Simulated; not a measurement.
# B5W2, PBE: a self-consistent calculation at fixed positions

Program: an electronic-structure code (development build), plane waves with its own PAW datasets. The cell is strained, with displaced atoms. It was generated, and needn't be a real material.

## Input

Lengths are in Å, energies in eV and positions fractional. Keys for the starting density, mixing and convergence are left out.

```yaml
crystal:
  lattice:
    - [1.560471, 2.637643, -0.041561]
    - [-1.533429, 2.62203, -0.086732]
    - [0.095651, -1.92485, 7.015931]
  atoms:
    - { symbol: B, position: [0.184576, 0.18128, 0.562286] }
    - { symbol: B, position: [0.811858, 0.820436, 0.444541] }
    - { symbol: B, position: [0.339743, 0.32872, 0.000647] }
    - { symbol: B, position: [0.684109, 0.675079, 0.016957] }
    - { symbol: B, position: [0.487021, 0.510694, 0.503999] }
    - { symbol: W, position: [0.092871, 0.081939, 0.229645] }
    - { symbol: W, position: [0.917497, 0.913421, 0.782843] }
kpoints:
  mp_grid: { grid: [7, 7, 3], shift: [0.0, 0.5, 0.0] }
magnetization:
  spin_polarized: false
scf:
  occupations: { method: fermi_dirac }
  lower_state_search: "off"
hamiltonian:
  pseudopotentials: { kind: paw }
  xc: pbe
basis:
  ecutwfc: 420
```

## Result

- Free energy: -21547.2986 eV per cell, -3078.1855 eV per atom (its zero depends on the PAW datasets)
- Energy extrapolated to zero smearing: -21547.2614 eV per cell
- Valence electrons: 43
- k-points at the start of the run: 74
- Spin: not polarised

Electrons near each atom are the smooth valence density's integral over a sphere (radii in Å: B 1.15, W 1.40). The spheres may overlap, only waves up to 11 Å⁻¹ are summed, and the values aren't ionic charges.

| Atom | Electrons |
|---|---|
| B 1 | 3.66 |
| B 2 | 3.66 |
| B 3 | 3.61 |
| B 4 | 3.62 |
| B 5 | 3.60 |
| W 6 | 13.01 |
| W 7 | 12.92 |

Long-wave Fourier components of the smooth valence density, as its integral over the cell times exp(-iG·r), in electrons:

| h k l | d, Å | Re | Im |
|---|---|---|---|
| 0 0 1 | 6.965 | 1.85 | -0.28 |
| 0 0 2 | 3.482 | -8.63 | 0.70 |
| 1 0 0 | 2.657 | 9.45 | -0.36 |
| 1 1 -1 | 2.623 | 10.3 | 0.28 |
| 0 1 0 | 2.615 | 9.48 | 0.24 |
| 0 1 -1 | 2.602 | 6.21 | 0.31 |
| 1 0 -1 | 2.594 | 6.44 | 0.16 |
| 1 1 0 | 2.519 | 3.89 | 0.01 |
| 1 1 -2 | 2.395 | -1.64 | -0.05 |
| 1 0 1 | 2.384 | -3.95 | 0.46 |
| 0 0 3 | 2.321 | -4.84 | 0.41 |
| 0 1 1 | 2.318 | -3.61 | 0.05 |
| 0 1 -2 | 2.292 | -6.75 | -0.62 |
| 1 0 -2 | 2.254 | -6.43 | -0.34 |

This state isn't known to be the ground state.
